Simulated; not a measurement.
# B8Mo4, RPBE: a self-consistent calculation at fixed positions

Program: an electronic-structure code (development build), plane waves with its own PAW datasets. The cell is strained, with displaced atoms. It was generated, and needn't be a real material.

## Input

Lengths are in Å, energies in eV and positions fractional. Keys for the starting density, mixing and convergence are left out.

```yaml
crystal:
  lattice:
    - [1.541492, 2.551721, -3.157111]
    - [-3.310145, 5.221019, -0.011134]
    - [3.168058, -0.088821, 3.124546]
  atoms:
    - { symbol: B, position: [0.438619, 0.128904, 0.917828] }
    - { symbol: B, position: [0.381315, 0.639389, 0.897888] }
    - { symbol: B, position: [0.904676, 0.360354, 0.402928] }
    - { symbol: B, position: [0.911114, 0.892733, 0.406147] }
    - { symbol: B, position: [0.115688, 0.078676, 0.592119] }
    - { symbol: B, position: [0.023906, 0.639664, 0.576755] }
    - { symbol: B, position: [0.571644, 0.372998, 0.076324] }
    - { symbol: B, position: [0.55955, 0.938704, 0.142364] }
    - { symbol: Mo, position: [0.022635, 0.98781, 0.038067] }
    - { symbol: Mo, position: [0.040427, 0.49032, 0.009002] }
    - { symbol: Mo, position: [0.494354, 0.270371, 0.488739] }
    - { symbol: Mo, position: [0.524799, 0.739554, 0.459247] }
kpoints:
  mp_grid: { grid: [5, 3, 5], shift: [0.0, 0.0, 0.0] }
magnetization:
  spin_polarized: false
scf:
  occupations: { method: fermi_dirac }
  lower_state_search: "off"
hamiltonian:
  pseudopotentials: { kind: paw }
  xc: rpbe
basis:
  ecutwfc: 420
```

## Result

- Free energy: -21107.8739 eV per cell, -1758.9895 eV per atom (its zero depends on the PAW datasets)
- Energy extrapolated to zero smearing: -21107.7825 eV per cell
- Valence electrons: 80
- k-points at the start of the run: 38
- Spin: not polarised

Electrons near each atom are the smooth valence density's integral over a sphere (radii in Å: B 1.15, Mo 1.40). The spheres may overlap, only waves up to 11 Å⁻¹ are summed, and the values aren't ionic charges.

| Atom | Electrons |
|---|---|
| B 1 | 3.69 |
| B 2 | 3.33 |
| B 3 | 3.44 |
| B 4 | 3.82 |
| B 5 | 3.62 |
| B 6 | 3.53 |
| B 7 | 3.66 |
| B 8 | 3.71 |
| Mo 9 | 13.37 |
| Mo 10 | 13.13 |
| Mo 11 | 13.33 |
| Mo 12 | 13.32 |

Long-wave Fourier components of the smooth valence density, as the integral over the cell of the density times exp(-iG·r), in electrons:

| h k l | d, Å | Re | Im |
|---|---|---|---|
| 0 1 0 | 5.521 | -0.64 | -0.10 |
| 1 0 0 | 4.073 | -0.46 | -2.68 |
| 0 0 1 | 4.022 | -0.35 | -6.73 |
| 0 1 -1 | 3.968 | -0.21 | 1.36 |
| 1 1 0 | 3.702 | 0.36 | 2.11 |
| 1 1 -1 | 3.468 | 1.65 | 2.92 |
| 1 0 -1 | 3.138 | 19.8 | -5.45 |
| 1 -1 0 | 2.972 | 2.43 | -0.77 |
| 0 1 1 | 2.820 | 1.87 | -2.14 |
| 1 2 -1 | 2.770 | -0.53 | 5.25 |
| 0 2 -1 | 2.764 | 21.9 | 0.98 |
| 0 2 0 | 2.760 | 1.34 | 2.66 |
| 1 0 1 | 2.648 | 21.8 | -3.58 |
| 1 2 0 | 2.571 | 21.6 | -2.14 |

This state isn't known to be the ground state.
